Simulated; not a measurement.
# Tl3, PBE: a self-consistent calculation at fixed positions

Program: an electronic-structure code (development build), plane waves with its own PAW datasets. The cell is a crystal's, with a point defect. It was generated, and needn't be a real material.

## Input

Lengths are in Å, energies in eV and positions fractional. Keys for the starting density, mixing and convergence are left out.

```yaml
crystal:
  lattice:
    - [4.830549, 0.008501, -0.084541]
    - [0.008501, 4.810034, 0.028237]
    - [-0.084541, 0.028237, 4.780549]
  atoms:
    - { symbol: Tl, position: [0.045947, 0.487768, 0.46685] }
    - { symbol: Tl, position: [0.537946, 0.991669, 0.503497] }
    - { symbol: Tl, position: [0.489171, 0.517601, 0.971326] }
kpoints:
  mp_grid: { grid: [4, 4, 4], shift: [0.5, 0.0, 0.5] }
magnetization:
  spin_polarized: false
scf:
  occupations: { method: fermi_dirac, width: 0.0469 }
  lower_state_search: "off"
hamiltonian:
  pseudopotentials: { kind: paw }
  xc: pbe
basis:
  ecutwfc: 420
```

## Result

- Free energy: -34331.9397 eV per cell, -11443.9799 eV per atom (its zero depends on the PAW datasets)
- Energy extrapolated to zero smearing: -34331.9271 eV per cell
- Valence electrons: 39
- k-points at the start of the run: 32
- Spin: not polarised

Electrons near each atom are the smooth valence density's integral over a sphere (radii in Å: Tl 1.40). The spheres may overlap, only waves up to 11 Å⁻¹ are summed, and the values aren't ionic charges.

| Atom | Electrons |
|---|---|
| Tl 1 | 11.22 |
| Tl 2 | 11.20 |
| Tl 3 | 11.23 |

Long-wave Fourier components of the smooth valence density, as its integral over the cell times exp(-iG·r), in electrons:

| h k l | d, Å | Re | Im |
|---|---|---|---|
| 1 0 0 | 4.828 | -9.99 | -1.14 |
| 0 1 0 | 4.810 | -9.88 | 0.85 |
| 0 0 1 | 4.778 | -9.77 | -0.06 |
| 1 0 -1 | 3.458 | -7.03 | 2.94 |
| 1 1 0 | 3.414 | -7.48 | 2.75 |
| 0 1 1 | 3.410 | -8.06 | 1.43 |
| 1 -1 0 | 3.401 | -7.04 | 6.41 |
| 0 1 -1 | 3.370 | -7.41 | 0.63 |
| 1 0 1 | 3.338 | -7.57 | -3.23 |
| 1 -1 -1 | 2.815 | 18.0 | -5.18 |
| 1 1 -1 | 2.800 | 18.3 | -5.04 |
| 1 1 1 | 2.756 | 18.6 | -0.46 |
| 1 -1 1 | 2.728 | 17.7 | -0.69 |
| 2 0 0 | 2.414 | 14.2 | -4.54 |

This state isn't known to be the ground state.
